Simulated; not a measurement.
# Cs4Si2P3, Hartree-Fock: a self-consistent calculation at fixed positions

Program: an electronic-structure code (development build), plane waves with its own PAW datasets. The cell is a crystal's, with a point defect. It was generated, and needn't be a real material.

## Input

Lengths are in Å, energies in eV and positions fractional. Keys for the starting density, mixing and convergence are left out.

```yaml
crystal:
  lattice:
    - [-0.056351, 0.033051, 6.146464]
    - [7.15237, -3.566859, 2.989089]
    - [7.34214, 3.819446, -3.117571]
  atoms:
    - { symbol: Cs, position: [0.330927, 0.014359, 0.692477] }
    - { symbol: Cs, position: [0.652895, 0.991181, 0.305434] }
    - { symbol: Cs, position: [0.154589, 0.686891, 0.003281] }
    - { symbol: Cs, position: [0.823673, 0.303519, 0.985899] }
    - { symbol: Si, position: [0.242973, 0.508625, 0.496465] }
    - { symbol: Si, position: [0.751581, 0.511479, 0.496342] }
    - { symbol: P, position: [0.350263, 0.745449, 0.436159] }
    - { symbol: P, position: [0.661816, 0.253038, 0.573444] }
    - { symbol: P, position: [0.164116, 0.426722, 0.74445] }
kpoints:
  mp_grid: { grid: [2, 2, 2], shift: [0, 0, 0] }
magnetization:
  spin_polarized: false
scf:
  occupations: { method: fermi_dirac, width: 0.0795 }
hamiltonian:
  pseudopotentials: { kind: paw }
  xc: hf
basis:
  ecutwfc: 420
```

## Result

The hybrid ran on the mesh above. Its free energy and density were then corrected to a 4×3×3 mesh, by adding the change that a PBE run showed between the two meshes.

- Free energy: -25899.3876 eV per cell, -2877.7097 eV per atom (its zero depends on the PAW datasets)
- Valence electrons: 59
- k-points at the start of the run: 8
- Spin: not polarised

Electrons near each atom are the smooth valence density's integral over a sphere (radii in Å: Cs 1.40, Si 1.40, P 1.39). The spheres may overlap, only waves up to 11 Å⁻¹ are summed, and the values aren't ionic charges.

| Atom | Electrons |
|---|---|
| Cs 1 | 6.68 |
| Cs 2 | 6.68 |
| Cs 3 | 6.67 |
| Cs 4 | 6.68 |
| Si 5 | 3.40 |
| Si 6 | 3.39 |
| P 7 | 4.67 |
| P 8 | 4.56 |
| P 9 | 4.67 |

Long-wave Fourier components of the smooth valence density, as its integral over the cell times exp(-iG·r), in electrons:

| h k l | d, Å | Re | Im |
|---|---|---|---|
| 0 1 1 | 7.243 | 4.20 | -4.49 |
| 0 0 1 | 6.698 | -5.26 | 4.72 |
| 0 1 0 | 6.508 | -1.41 | -1.88 |
| 1 0 -1 | 5.695 | 2.38 | -2.17 |
| 1 1 0 | 5.620 | 3.45 | 2.54 |
| 1 0 0 | 4.758 | -2.14 | -2.81 |
| 1 1 -1 | 4.706 | -1.17 | 3.12 |
| 0 1 2 | 4.114 | -15.7 | 1.24 |
| 1 0 -2 | 4.014 | 7.14 | 2.71 |
| 1 1 1 | 3.993 | 7.63 | -0.86 |
| 0 2 1 | 3.982 | -9.89 | 1.24 |
| 1 -1 -1 | 3.961 | -8.59 | -0.32 |
| 1 2 0 | 3.882 | -7.76 | -1.63 |
| 1 -1 -2 | 3.831 | -1.04 | -2.02 |

This state isn't known to be the ground state.
